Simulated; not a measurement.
# CsF3Pb, a composed functional: a self-consistent calculation at fixed positions

Program: an electronic-structure code (development build), plane waves with its own PAW datasets. The cell is strained, with displaced atoms. It was generated, and needn't be a real material.

## Input

Lengths are in Å, energies in eV and positions fractional. Keys for the starting density, mixing and convergence are left out.

```yaml
crystal:
  lattice:
    - [4.806774, -0.001497, 0.121756]
    - [-0.001497, 4.754556, -0.071883]
    - [0.121756, -0.071883, 4.673997]
  atoms:
    - { symbol: Cs, position: [0.520844, 0.498483, 0.48727] }
    - { symbol: F, position: [0.504932, 0.042383, 0.994204] }
    - { symbol: F, position: [0.986676, 0.515491, 0.969316] }
    - { symbol: F, position: [0.052405, 0.945334, 0.48803] }
    - { symbol: Pb, position: [0.020876, 0.998089, 0.995643] }
kpoints:
  mp_grid: { grid: [2, 2, 2], shift: [0, 0, 0] }
magnetization:
  spin_polarized: false
scf:
  occupations: { method: cold, width: 0.0505 }
hamiltonian:
  pseudopotentials: { kind: paw }
  xc: { exchange: pbesol, correlation: pbesol, exx: { coeff: 0.384 } }
basis:
  ecutwfc: 420
```

## Result

The hybrid ran on the mesh above. Its free energy and density were then corrected to a 4×4×4 mesh, by adding the change that a PBEsol run showed between the two meshes.

- Free energy: -19864.5460 eV per cell, -3972.9092 eV per atom (its zero depends on the PAW datasets)
- Valence electrons: 44
- k-points at the start of the run: 8
- Spin: not polarised

Electrons near each atom are the smooth valence density's integral over a sphere (radii in Å: Cs 1.40, F 0.96, Pb 1.40). The spheres may overlap, only waves up to 11 Å⁻¹ are summed, and the values aren't ionic charges.

| Atom | Electrons |
|---|---|
| Cs 1 | 6.68 |
| F 2 | 6.73 |
| F 3 | 6.73 |
| F 4 | 6.74 |
| Pb 5 | 11.84 |

Long-wave Fourier components of the smooth valence density, as the integral over the cell of the density times exp(-iG·r), in electrons:

| h k l | d, Å | Re | Im |
|---|---|---|---|
| 1 0 0 | 4.802 | 11.0 | -1.98 |
| 0 1 0 | 4.753 | 10.8 | 1.16 |
| 0 0 1 | 4.668 | 11.2 | 0.84 |
| 1 0 1 | 3.436 | 6.21 | 2.05 |
| 0 1 -1 | 3.382 | 6.32 | -2.07 |
| 1 1 0 | 3.379 | 6.29 | 0.45 |
| 1 -1 0 | 3.377 | 4.98 | -7.80 |
| 0 1 1 | 3.281 | 6.20 | -3.67 |
| 1 0 -1 | 3.264 | 6.06 | 0.07 |
| 1 -1 1 | 2.814 | -10.2 | -0.99 |
| 1 1 1 | 2.756 | -11.3 | -0.59 |
| 1 1 -1 | 2.719 | -11.0 | 2.61 |
| 1 -1 -1 | 2.664 | -9.73 | 1.97 |
| 2 0 0 | 2.401 | 20.5 | -4.33 |

This state isn't known to be the ground state.
